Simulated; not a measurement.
# Co2Sb2S2, HSE06: a self-consistent calculation at fixed positions

Program: an electronic-structure code (development build), plane waves with its own PAW datasets. The cell is strained, with displaced atoms. It was generated, and needn't be a real material.

## Input

Lengths are in Å, energies in eV and positions fractional. Keys for the starting density, mixing and convergence are left out.

```yaml
crystal:
  lattice:
    - [4.940506, -0.065463, 0.006915]
    - [-0.078615, 5.899105, 0.040755]
    - [0.00512, 0.025127, 3.589622]
  atoms:
    - { symbol: Co, position: [0.270499, 0.018677, 0.962702], spin: 3.0 }
    - { symbol: Co, position: [0.705932, 0.466695, 0.55743], spin: 3.0 }
    - { symbol: Sb, position: [0.031859, 0.370635, 0.00764], spin: 0.0 }
    - { symbol: Sb, position: [0.954617, 0.869933, 0.537803], spin: 0.0 }
    - { symbol: S, position: [0.420026, 0.655155, 0.895463], spin: 0.0 }
    - { symbol: S, position: [0.50872, 0.126395, 0.411518], spin: 0.0 }
kpoints:
  mp_grid: { grid: [4, 3, 5], shift: [0, 0, 0] }
magnetization:
  spin_polarized: true
scf:
  occupations: { method: fermi_dirac, width: 0.0163 }
hamiltonian:
  pseudopotentials: { kind: paw }
  xc: hse06
basis:
  ecutwfc: 420
```

## Result

- Free energy: -25031.3414 eV per cell, -4171.8902 eV per atom (its zero depends on the PAW datasets)
- Energy extrapolated to zero smearing: -25031.3410 eV per cell
- Valence electrons: 76
- k-points at the start of the run: 31
- Spin: collinear
- Total spin moment of the cell: about 2.4 μB

Electrons near each atom are the smooth valence density's integral over a sphere (radii in Å: Co 1.39, Sb 1.40, S 1.32). The spheres may overlap, only waves up to 11 Å⁻¹ are summed, and the values aren't ionic charges. The spin moments are the program's own, from other spheres that don't overlap.

| Atom | Electrons | Spin moment, μB |
|---|---|---|
| Co 1 | 17.40 | 0.88 |
| Co 2 | 16.91 | 1.91 |
| Sb 3 | 13.28 | -0.08 |
| Sb 4 | 13.12 | -0.07 |
| S 5 | 5.48 | 0.02 |
| S 6 | 5.57 | 0.01 |

Long-wave Fourier components of the smooth valence density, as its integral over the cell times exp(-iG·r), in electrons:

| h k l | d, Å | Re | Im |
|---|---|---|---|
| 0 1 0 | 5.897 | 0.92 | -4.46 |
| 1 0 0 | 4.939 | 8.85 | -1.43 |
| 1 -1 0 | 3.837 | 1.96 | -23.2 |
| 1 1 0 | 3.738 | 0.04 | -21.5 |
| 0 0 1 | 3.589 | 0.68 | 10.2 |
| 0 1 1 | 3.085 | 6.12 | -10.2 |
| 0 1 -1 | 3.047 | 12.0 | -6.81 |
| 0 2 0 | 2.949 | 21.6 | 14.6 |
| 1 0 1 | 2.908 | 1.25 | -28.2 |
| 1 0 -1 | 2.899 | 3.60 | -28.3 |
| 1 -1 -1 | 2.630 | -16.3 | 9.80 |
| 1 -1 1 | 2.613 | -3.80 | 15.5 |
| 1 1 1 | 2.604 | -9.30 | -10.5 |
| 1 1 -1 | 2.575 | -20.7 | -18.5 |

This state isn't known to be the ground state. A hybrid can settle in a wrong state on a partly filled d or f shell, so these values are doubtful.
